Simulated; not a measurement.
# TeCs, PBE: a self-consistent calculation at fixed positions

Program: an electronic-structure code (development build), plane waves with its own PAW datasets. The cell is a known structure type with other elements put in, then strained and with its atoms displaced. It was generated, and needn't be a real material.

## Input

Lengths are in Å, energies in eV and positions fractional. Keys for the starting density, mixing and convergence are left out.

```yaml
crystal:
  lattice:
    - [4.120106, 0.008907, -0.009672]
    - [0.008907, 4.161621, -0.003284]
    - [-0.009672, -0.003284, 4.209319]
  atoms:
    - { symbol: Te, position: [0.985034, 0.997605, 0.042238] }
    - { symbol: Cs, position: [0.507938, 0.492443, 0.434655] }
kpoints:
  mp_grid: { grid: [5, 4, 4], shift: [0.0, 0.5, 0.0] }
magnetization:
  spin_polarized: false
scf:
  occupations: { method: fermi_dirac, width: 0.0196 }
  lower_state_search: "off"
hamiltonian:
  pseudopotentials: { kind: paw }
  xc: pbe
basis:
  ecutwfc: 420
```

## Result

- Free energy: -12651.1295 eV per cell, -6325.5648 eV per atom (its zero depends on the PAW datasets)
- Energy extrapolated to zero smearing: -12651.1266 eV per cell
- Valence electrons: 25
- k-points at the start of the run: 40
- Spin: not polarised

Electrons near each atom are the smooth valence density's integral over a sphere (radii in Å: Te 1.40, Cs 1.40). The spheres may overlap, only waves up to 11 Å⁻¹ are summed, and the values aren't ionic charges.

| Atom | Electrons |
|---|---|
| Te 1 | 14.08 |
| Cs 2 | 6.75 |

Long-wave Fourier components of the smooth valence density, as the integral over the cell of the density times exp(-iG·r), in electrons:

| h k l | d, Å | Re | Im |
|---|---|---|---|
| 0 0 1 | 4.209 | 7.00 | -5.11 |
| 0 1 0 | 4.162 | 6.97 | -0.05 |
| 1 0 0 | 4.120 | 6.94 | 1.35 |
| 0 1 -1 | 2.962 | 11.6 | 1.55 |
| 0 1 1 | 2.957 | 11.5 | -1.03 |
| 1 0 -1 | 2.951 | 11.2 | 2.00 |
| 1 0 1 | 2.938 | 11.7 | -0.58 |
| 1 1 0 | 2.934 | 12.0 | 0.99 |
| 1 -1 0 | 2.922 | 11.9 | 0.45 |
| 1 1 -1 | 2.412 | 5.41 | 3.43 |
| 1 -1 -1 | 2.403 | 5.55 | 3.35 |
| 1 1 1 | 2.402 | 5.82 | -1.83 |
| 1 -1 1 | 2.398 | 5.73 | -1.90 |
| 0 0 2 | 2.105 | 6.13 | -2.64 |

This state isn't known to be the ground state.
